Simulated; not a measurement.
# Sr2S2Cu2F2, PBE: a self-consistent calculation at fixed positions

Program: an electronic-structure code (development build), plane waves with its own PAW datasets. The cell is disordered. It was generated, and needn't be a real material.

## Input

Lengths are in Å, energies in eV and positions fractional. Keys for the starting density, mixing and convergence are left out.

```yaml
crystal:
  lattice:
    - [5.660793, -0.280986, 0.048163]
    - [-0.46701, 4.623313, 1.214035]
    - [-0.188686, 0.675336, 6.06705]
  atoms:
    - { symbol: Sr, position: [0.193019, 0.988975, 0.911003] }
    - { symbol: Sr, position: [0.739798, 0.324779, 0.018866] }
    - { symbol: S, position: [0.438892, 0.736165, 0.438778] }
    - { symbol: S, position: [0.648176, 0.93055, 0.737498] }
    - { symbol: Cu, position: [0.098241, 0.360873, 0.395833] }
    - { symbol: Cu, position: [0.952235, 0.767676, 0.538468] }
    - { symbol: F, position: [0.557843, 0.354829, 0.396142] }
    - { symbol: F, position: [0.497744, 0.654804, 0.145123] }
kpoints:
  mp_grid: { grid: [3, 4, 3], shift: [0.0, 0.0, 0.5] }
magnetization:
  spin_polarized: false
scf:
  occupations: { method: fermi_dirac }
  lower_state_search: "off"
hamiltonian:
  pseudopotentials: { kind: paw }
  xc: pbe
basis:
  ecutwfc: 420
```

## Result

- Free energy: -23756.5519 eV per cell, -2969.5690 eV per atom (its zero depends on the PAW datasets)
- Energy extrapolated to zero smearing: -23756.4889 eV per cell
- Valence electrons: 84
- k-points at the start of the run: 19
- Spin: not polarised

Electrons near each atom are the smooth valence density's integral over a sphere (radii in Å: Sr 1.40, S 1.32, Cu 1.40, F 0.96). The spheres may overlap, only waves up to 11 Å⁻¹ are summed, and the values aren't ionic charges.

| Atom | Electrons |
|---|---|
| Sr 1 | 8.04 |
| Sr 2 | 8.09 |
| S 3 | 5.14 |
| S 4 | 5.28 |
| Cu 5 | 18.27 |
| Cu 6 | 18.25 |
| F 7 | 6.70 |
| F 8 | 6.72 |

Long-wave Fourier components of the smooth valence density, as the integral over the cell of the density times exp(-iG·r), in electrons:

| h k l | d, Å | Re | Im |
|---|---|---|---|
| 0 0 1 | 5.695 | -22.9 | -9.52 |
| 1 0 0 | 5.608 | 13.1 | -0.10 |
| 0 1 0 | 4.434 | -9.22 | 4.35 |
| 0 1 1 | 4.338 | -1.77 | 11.7 |
| 1 0 1 | 4.048 | -25.4 | 7.50 |
| 1 0 -1 | 3.946 | -14.4 | -0.80 |
| 1 -1 0 | 3.747 | 4.88 | -1.19 |
| 1 -1 -1 | 3.649 | -20.7 | -1.29 |
| 1 1 0 | 3.260 | -3.84 | 1.48 |
| 1 1 1 | 3.248 | 9.74 | -19.9 |
| 0 1 -1 | 3.012 | 18.8 | -20.7 |
| 0 1 2 | 2.922 | 19.3 | -1.11 |
| 0 0 2 | 2.847 | 21.6 | 11.3 |
| 2 0 0 | 2.804 | 18.9 | -12.8 |

This state isn't known to be the ground state.
